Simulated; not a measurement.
# Au2Si2Er, HSE06: a self-consistent calculation at fixed positions

Program: an electronic-structure code (development build), plane waves with its own PAW datasets. The cell is a known structure type with other elements put in, at an estimated volume. It was generated, and needn't be a real material.

## Input

Lengths are in Å, energies in eV and positions fractional. Keys for the starting density, mixing and convergence are left out.

```yaml
crystal:
  lattice:
    - [0.0, 4.205765, 0.0]
    - [4.205765, 0.0, 0.0]
    - [2.102883, 2.102883, -4.996803]
  atoms:
    - { symbol: Au, position: [0.75, 0.25, 0.5] }
    - { symbol: Au, position: [0.25, 0.75, 0.5] }
    - { symbol: Si, position: [0.39, 0.39, 0.22] }
    - { symbol: Si, position: [0.61, 0.61, 0.78] }
    - { symbol: Er, position: [0.0, 0.0, 0.0] }
kpoints:
  mp_grid: { grid: [3, 3, 2], shift: [0, 0, 0] }
magnetization:
  spin_polarized: false
scf:
  occupations: { method: fermi_dirac }
hamiltonian:
  pseudopotentials: { kind: paw }
  xc: hse06
basis:
  ecutwfc: 420
```

## Result

The hybrid ran on the mesh above. Its free energy and density were then corrected to a 5×5×4 mesh, by adding the change that a PBE run showed between the two meshes.

- Free energy: -39663.6799 eV per cell, -7932.7360 eV per atom (its zero depends on the PAW datasets)
- Valence electrons: 68
- k-points at the start of the run: 8
- Spin: not polarised

Electrons near each atom are the smooth valence density's integral over a sphere (radii in Å: Au 1.40, Si 1.40, Er 1.40). The spheres may overlap, only waves up to 11 Å⁻¹ are summed, and the values aren't ionic charges.

| Atom | Electrons |
|---|---|
| Au 1 | 18.13 |
| Au 2 | 18.13 |
| Si 3 | 3.76 |
| Si 4 | 3.76 |
| Er 5 | 20.06 |

Long-wave Fourier components of the smooth valence density, as the integral over the cell of the density times exp(-iG·r), in electrons:

| h k l | d, Å | Re | Im |
|---|---|---|---|
| 0 0 1 | 4.997 | -12.0 | 0.00 |
| 0 1 0 | 3.877 | 13.9 | 0.00 |
| 0 1 1 | 3.877 | 13.9 | 0.00 |
| 1 0 0 | 3.877 | 13.9 | 0.00 |
| 1 0 1 | 3.877 | 13.9 | 0.00 |
| 1 1 1 | 2.974 | -6.65 | 0.00 |
| 1 -1 0 | 2.974 | -6.65 | 0.00 |
| 0 1 2 | 2.611 | 13.8 | 0.00 |
| 0 1 -1 | 2.611 | 13.8 | 0.00 |
| 1 0 2 | 2.611 | 13.8 | 0.00 |
| 1 0 -1 | 2.611 | 13.8 | 0.00 |
| 1 1 2 | 2.556 | 33.2 | 0.00 |
| 1 1 0 | 2.556 | 33.3 | 0.00 |
| 1 -1 1 | 2.556 | 33.2 | 0.00 |

A later search on this cell and these settings reached a state 107 meV per atom lower, so the state above isn't the ground state. Spin polarisation was switched off, and a magnetic state may lie much lower.
